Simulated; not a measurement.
# ZrSi2, a composed functional: a self-consistent calculation at fixed positions

Program: an electronic-structure code (development build), plane waves with its own PAW datasets. The cell is a crystal's, with a point defect. It was generated, and needn't be a real material.

## Input

Lengths are in Å, energies in eV and positions fractional. Keys for the starting density, mixing and convergence are left out.

```yaml
crystal:
  lattice:
    - [-2.54624, 0.003493, 2.53911]
    - [2.650146, 0.02104, 2.643015]
    - [0.017547, 5.096052, 0.024533]
  atoms:
    - { symbol: Zr, position: [0.008455, 0.017578, 0.014685] }
    - { symbol: Si, position: [0.023038, 0.994456, 0.504255] }
    - { symbol: Si, position: [0.519729, 0.536186, 0.021566] }
kpoints:
  mp_grid: { grid: [3, 3, 2], shift: [0, 0, 0] }
magnetization:
  spin_polarized: false
scf:
  occupations: { method: fermi_dirac }
hamiltonian:
  pseudopotentials: { kind: paw }
  xc:
    exchange: pbe
    correlation: pbe
    exx: { coeff: 0.454, omega: 0.152 }
basis:
  ecutwfc: 420
```

## Result

The hybrid ran on the mesh above. Its free energy and density were then corrected to a 5×5×4 mesh, by adding the change that a PBE run showed between the two meshes.

- Free energy: -5459.5126 eV per cell, -1819.8375 eV per atom (its zero depends on the PAW datasets)
- Valence electrons: 20
- k-points at the start of the run: 10
- Spin: not polarised

Electrons near each atom are the smooth valence density's integral over a sphere (radii in Å: Zr 1.40, Si 1.40). The spheres may overlap, only waves up to 11 Å⁻¹ are summed, and the values aren't ionic charges.

| Atom | Electrons |
|---|---|
| Zr 1 | 10.28 |
| Si 2 | 2.96 |
| Si 3 | 3.38 |

Long-wave Fourier components of the smooth valence density, as its integral over the cell times exp(-iG·r), in electrons:

| h k l | d, Å | Re | Im |
|---|---|---|---|
| 0 0 1 | 5.096 | 9.14 | -1.13 |
| 0 1 0 | 3.743 | 7.31 | -0.33 |
| 1 0 0 | 3.596 | 7.04 | -0.41 |
| 0 1 1 | 3.033 | 3.83 | -0.81 |
| 0 1 -1 | 3.000 | 3.88 | -0.02 |
| 1 0 1 | 2.941 | 3.85 | -0.47 |
| 1 0 -1 | 2.935 | 3.86 | 0.36 |
| 1 -1 0 | 2.597 | 5.90 | 0.21 |
| 1 1 0 | 2.589 | 5.79 | -1.04 |
| 0 0 2 | 2.548 | 5.68 | -1.06 |
| 1 -1 -1 | 2.320 | 3.94 | 0.72 |
| 1 1 1 | 2.317 | 3.81 | -1.12 |
| 1 -1 1 | 2.308 | 3.97 | -0.09 |
| 1 1 -1 | 2.300 | 3.91 | -0.33 |

This state isn't known to be the ground state.
